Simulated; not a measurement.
# SbTe2O8Cs, a composed functional: a self-consistent calculation at fixed positions

Program: an electronic-structure code (development build), plane waves with its own PAW datasets. The cell is a known structure type with other elements put in, at an estimated volume. It was generated, and needn't be a real material.

## Input

Lengths are in Å, energies in eV and positions fractional. Keys for the starting density, mixing and convergence are left out.

```yaml
crystal:
  lattice:
    - [5.173417, 0.0, 0.0]
    - [-2.586709, 4.480315, 0.0]
    - [0.0, 0.0, 9.893038]
  atoms:
    - { symbol: Sb, position: [0.0, 0.0, 0.5] }
    - { symbol: Te, position: [0.33333, 0.66667, 0.6881] }
    - { symbol: Te, position: [0.66667, 0.33333, 0.3119] }
    - { symbol: O, position: [0.33333, 0.66667, 0.848] }
    - { symbol: O, position: [0.66667, 0.33333, 0.152] }
    - { symbol: O, position: [0.351, 0.056, 0.3754] }
    - { symbol: O, position: [0.944, 0.295, 0.3754] }
    - { symbol: O, position: [0.705, 0.649, 0.3754] }
    - { symbol: O, position: [0.649, 0.944, 0.6246] }
    - { symbol: O, position: [0.056, 0.705, 0.6246] }
    - { symbol: O, position: [0.295, 0.351, 0.6246] }
    - { symbol: Cs, position: [0.0, 0.0, 0.0] }
kpoints:
  mp_grid: { grid: [4, 4, 2], shift: [0.0, 0.0, 0.0] }
magnetization:
  spin_polarized: false
scf:
  occupations: { method: fermi_dirac }
  lower_state_search: "off"
hamiltonian:
  pseudopotentials: { kind: paw }
  xc:
    exchange: { pbe: { weight: 1.0, kappa: 1.199, mu: 0.2108 } }
    correlation: lyp
basis:
  ecutwfc: 420
```

## Result

- Free energy: -30620.1228 eV per cell, -2551.6769 eV per atom (its zero depends on the PAW datasets)
- Energy extrapolated to zero smearing: -30620.1224 eV per cell
- Valence electrons: 104
- k-points at the start of the run: 8
- Spin: not polarised

Electrons near each atom are the smooth valence density's integral over a sphere (radii in Å: Sb 1.40, Te 1.40, O 0.95, Cs 1.40). The spheres may overlap, only waves up to 11 Å⁻¹ are summed, and the values aren't ionic charges.

| Atom | Electrons |
|---|---|
| Sb 1 | 13.41 |
| Te 2 | 17.77 |
| Te 3 | 17.77 |
| O 4 | 6.04 |
| O 5 | 6.04 |
| O 6 | 6.01 |
| O 7 | 6.01 |
| O 8 | 6.01 |
| O 9 | 6.01 |
| O 10 | 6.01 |
| O 11 | 6.01 |
| Cs 12 | 6.67 |

Long-wave Fourier components of the smooth valence density, as its integral over the cell times exp(-iG·r), in electrons:

| h k l | d, Å | Re | Im |
|---|---|---|---|
| 0 0 1 | 9.893 | -35.6 | 0.00 |
| 0 0 2 | 4.947 | -3.65 | 0.00 |
| 1 0 0 | 4.480 | -0.09 | 0.00 |
| 1 -1 0 | 4.480 | -0.09 | 0.00 |
| 0 1 0 | 4.480 | -0.09 | 0.00 |
| 1 0 1 | 4.081 | 23.9 | 0.00 |
| 1 0 -1 | 4.081 | -34.4 | 0.00 |
| 1 -1 1 | 4.081 | -34.4 | 0.00 |
| 1 -1 -1 | 4.081 | 23.9 | 0.00 |
| 0 1 1 | 4.081 | -34.4 | 0.00 |
| 0 1 -1 | 4.081 | 23.9 | 0.00 |
| 1 0 2 | 3.321 | 12.9 | 0.00 |
| 1 0 -2 | 3.321 | 30.4 | 0.00 |
| 1 -1 2 | 3.321 | 30.4 | 0.00 |

This state isn't known to be the ground state.
